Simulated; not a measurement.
# S8Cu4La4, PBE: a self-consistent calculation at fixed positions

Program: an electronic-structure code (development build), plane waves with its own PAW datasets. The cell is strained, with displaced atoms. It was generated, and needn't be a real material.

## Input

Lengths are in Å, energies in eV and positions fractional. Keys for the starting density, mixing and convergence are left out.

```yaml
crystal:
  lattice:
    - [4.154924, -0.014608, 5.108629]
    - [0.001366, 7.248541, -0.02189]
    - [-4.664641, -0.016258, 5.162552]
  atoms:
    - { symbol: S, position: [0.641561, 0.257833, 0.977323] }
    - { symbol: S, position: [0.416725, 0.710787, 0.486436] }
    - { symbol: S, position: [0.428549, 0.762299, 0.012132] }
    - { symbol: S, position: [0.580175, 0.26485, 0.557497] }
    - { symbol: S, position: [0.126538, 0.381893, 0.213905] }
    - { symbol: S, position: [0.914354, 0.883978, 0.263953] }
    - { symbol: S, position: [0.909443, 0.644563, 0.8198] }
    - { symbol: S, position: [0.06399, 0.09271, 0.696439] }
    - { symbol: Cu, position: [0.889704, 0.118544, 0.0458] }
    - { symbol: Cu, position: [0.085232, 0.651164, 0.429814] }
    - { symbol: Cu, position: [0.077417, 0.858015, 0.920789] }
    - { symbol: Cu, position: [0.918298, 0.345098, 0.546539] }
    - { symbol: La, position: [0.277196, 0.043669, 0.337658] }
    - { symbol: La, position: [0.684223, 0.570472, 0.181313] }
    - { symbol: La, position: [0.734511, 0.943809, 0.691283] }
    - { symbol: La, position: [0.29448, 0.463364, 0.830463] }
kpoints:
  mp_grid: { grid: [3, 3, 3], shift: [0.0, 0.5, 0.0] }
magnetization:
  spin_polarized: false
scf:
  occupations: { method: fermi_dirac, width: 0.012 }
  lower_state_search: "off"
hamiltonian:
  pseudopotentials: { kind: paw }
  xc: pbe
basis:
  ecutwfc: 420
```

## Result

- Free energy: -58737.0868 eV per cell, -3671.0679 eV per atom (its zero depends on the PAW datasets)
- Energy extrapolated to zero smearing: -58737.0868 eV per cell
- Valence electrons: 168
- k-points at the start of the run: 14
- Spin: not polarised

Electrons near each atom are the smooth valence density's integral over a sphere (radii in Å: S 1.32, Cu 1.40, La 1.40). The spheres may overlap, only waves up to 11 Å⁻¹ are summed, and the values aren't ionic charges.

| Atom | Electrons |
|---|---|
| S 1 | 5.60 |
| S 2 | 5.46 |
| S 3 | 5.48 |
| S 4 | 5.43 |
| S 5 | 5.38 |
| S 6 | 5.50 |
| S 7 | 5.62 |
| S 8 | 5.67 |
| Cu 9 | 18.91 |
| Cu 10 | 18.54 |
| Cu 11 | 18.93 |
| Cu 12 | 18.51 |
| La 13 | 8.23 |
| La 14 | 8.33 |
| La 15 | 8.41 |
| La 16 | 8.23 |

Long-wave Fourier components of the smooth valence density, as its integral over the cell times exp(-iG·r), in electrons:

| h k l | d, Å | Re | Im |
|---|---|---|---|
| 0 1 0 | 7.248 | 3.69 | 5.07 |
| 0 0 1 | 6.876 | 1.19 | 2.51 |
| 1 0 0 | 6.508 | 52.2 | 3.90 |
| 1 0 1 | 5.134 | -4.66 | 8.49 |
| 0 1 -1 | 4.999 | 22.7 | -0.67 |
| 0 1 1 | 4.979 | 28.0 | 7.56 |
| 1 -1 0 | 4.851 | -14.3 | 3.29 |
| 1 1 0 | 4.833 | 29.8 | 7.09 |
| 1 0 -1 | 4.403 | 1.18 | 4.07 |
| 1 -1 1 | 4.201 | 27.1 | 3.07 |
| 1 1 1 | 4.178 | 21.3 | 12.0 |
| 1 1 -1 | 3.763 | 36.6 | 1.65 |
| 1 -1 -1 | 3.763 | 32.3 | 0.41 |
| 0 2 0 | 3.624 | -8.56 | -1.46 |

This state isn't known to be the ground state.
